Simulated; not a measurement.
# MgBr2, a composed functional: a self-consistent calculation at fixed positions

Program: an electronic-structure code (development build), plane waves with its own PAW datasets. The cell is strained, with displaced atoms. It was generated, and needn't be a real material.

## Input

Lengths are in Å, energies in eV and positions fractional. Keys for the starting density, mixing and convergence are left out.

```yaml
crystal:
  lattice:
    - [3.89096, -0.017309, -0.019348]
    - [-1.96047, 3.37013, 0.012688]
    - [-0.03179, 0.005717, 6.35188]
  atoms:
    - { symbol: Mg, position: [0.987471, 0.993007, 0.002184] }
    - { symbol: Br, position: [0.340458, 0.674189, 0.249175] }
    - { symbol: Br, position: [0.651069, 0.309193, 0.737608] }
kpoints:
  mp_grid: { grid: [5, 5, 3], shift: [0.5, 0.0, 0.0] }
magnetization:
  spin_polarized: false
scf:
  occupations: { method: fermi_dirac }
  lower_state_search: "off"
hamiltonian:
  pseudopotentials: { kind: paw }
  xc: { exchange: r2scan, correlation: pbesol }
basis:
  ecutwfc: 500
```

## Result

- Free energy: -7531.7583 eV per cell, -2510.5861 eV per atom (its zero depends on the PAW datasets)
- Energy extrapolated to zero smearing: -7531.7583 eV per cell
- Valence electrons: 24
- k-points at the start of the run: 38
- Spin: not polarised

Electrons near each atom are the smooth valence density's integral over a sphere (radii in Å: Mg 1.40, Br 1.40). The spheres may overlap, only waves up to 11 Å⁻¹ are summed, and the values aren't ionic charges.

| Atom | Electrons |
|---|---|
| Mg 1 | 8.69 |
| Br 2 | 6.15 |
| Br 3 | 6.13 |

Long-wave Fourier components of the smooth valence density, as its integral over the cell times exp(-iG·r), in electrons:

| h k l | d, Å | Re | Im |
|---|---|---|---|
| 0 0 1 | 6.352 | 8.40 | -0.11 |
| 1 -1 0 | 3.381 | 3.64 | 0.36 |
| 0 1 0 | 3.361 | 4.46 | 0.17 |
| 1 0 0 | 3.354 | 3.39 | 0.47 |
| 0 0 2 | 3.176 | 0.82 | -0.74 |
| 1 -1 -1 | 2.996 | 2.15 | 0.68 |
| 1 0 -1 | 2.976 | 11.7 | 0.58 |
| 0 1 1 | 2.973 | 12.2 | 0.70 |
| 1 -1 1 | 2.972 | 11.9 | 0.23 |
| 0 1 -1 | 2.969 | 1.86 | 0.35 |
| 1 0 1 | 2.957 | 2.37 | 0.15 |
| 1 -1 -2 | 2.326 | 7.88 | 0.22 |
| 1 0 -2 | 2.315 | 7.77 | 0.59 |
| 0 1 2 | 2.311 | 7.36 | 0.24 |

This state isn't known to be the ground state.
